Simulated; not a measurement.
# Te6Bi2Hf2Zr2, PBE: a self-consistent calculation at fixed positions

Program: an electronic-structure code (development build), plane waves with its own PAW datasets. The cell is a known structure type with other elements put in, then strained and with its atoms displaced. It was generated, and needn't be a real material.

## Input

Lengths are in Å, energies in eV and positions fractional. Keys for the starting density, mixing and convergence are left out.

```yaml
crystal:
  lattice:
    - [8.875319, 0.044007, 0.092359]
    - [0.020625, 4.156746, -0.016191]
    - [-3.822725, -0.058309, 9.923488]
  atoms:
    - { symbol: Te, position: [0.084147, 0.725811, 0.854802] }
    - { symbol: Te, position: [0.916133, 0.268319, 0.103828] }
    - { symbol: Bi, position: [0.725861, 0.322396, 0.699199] }
    - { symbol: Bi, position: [0.264306, 0.751232, 0.308111] }
    - { symbol: Te, position: [0.482063, 0.237677, 0.128619] }
    - { symbol: Te, position: [0.577171, 0.749052, 0.894593] }
    - { symbol: Hf, position: [0.703491, 0.77839, 0.182004] }
    - { symbol: Hf, position: [0.301197, 0.260148, 0.837408] }
    - { symbol: Te, position: [0.756227, 0.769023, 0.459828] }
    - { symbol: Te, position: [0.254389, 0.229478, 0.564581] }
    - { symbol: Zr, position: [0.078531, 0.779371, 0.598668] }
    - { symbol: Zr, position: [0.928151, 0.207507, 0.407409] }
kpoints:
  mp_grid: { grid: [2, 4, 2], shift: [0.0, 0.5, 0.5] }
magnetization:
  spin_polarized: false
scf:
  occupations: { method: fermi_dirac }
  lower_state_search: "off"
hamiltonian:
  pseudopotentials: { kind: paw }
  xc: pbe
basis:
  ecutwfc: 420
```

## Result

- Free energy: -106484.5777 eV per cell, -8873.7148 eV per atom (its zero depends on the PAW datasets)
- Energy extrapolated to zero smearing: -106484.3957 eV per cell
- Valence electrons: 202
- k-points at the start of the run: 8
- Spin: not polarised

Electrons near each atom are the smooth valence density's integral over a sphere (radii in Å: Te 1.40, Bi 1.40, Hf 1.40, Zr 1.40). The spheres may overlap, only waves up to 11 Å⁻¹ are summed, and the values aren't ionic charges.

| Atom | Electrons |
|---|---|
| Te 1 | 14.23 |
| Te 2 | 14.03 |
| Bi 3 | 12.62 |
| Bi 4 | 12.59 |
| Te 5 | 14.25 |
| Te 6 | 14.11 |
| Hf 7 | 24.00 |
| Hf 8 | 23.89 |
| Te 9 | 14.38 |
| Te 10 | 14.39 |
| Zr 11 | 10.45 |
| Zr 12 | 10.33 |

Long-wave Fourier components of the smooth valence density, as its integral over the cell times exp(-iG·r), in electrons:

| h k l | d, Å | Re | Im |
|---|---|---|---|
| 0 0 1 | 9.963 | 10.7 | 2.46 |
| 1 0 0 | 8.315 | -0.81 | 4.90 |
| 1 0 -1 | 7.882 | -59.5 | -0.44 |
| 1 0 1 | 5.506 | 11.7 | 6.43 |
| 1 0 -2 | 5.138 | -17.5 | 1.42 |
| 0 0 2 | 4.981 | -12.8 | 0.02 |
| 2 0 -1 | 4.426 | 13.6 | 0.07 |
| 2 0 0 | 4.158 | -37.8 | -6.29 |
| 0 1 0 | 4.157 | 2.18 | 0.97 |
| 2 0 -2 | 3.941 | 22.8 | 11.5 |
| 0 1 -1 | 3.847 | -25.3 | 5.32 |
| 0 1 1 | 3.825 | 15.5 | -14.2 |
| 1 0 2 | 3.736 | 39.1 | 2.97 |
| 1 1 0 | 3.728 | -30.0 | 3.47 |

This state isn't known to be the ground state.
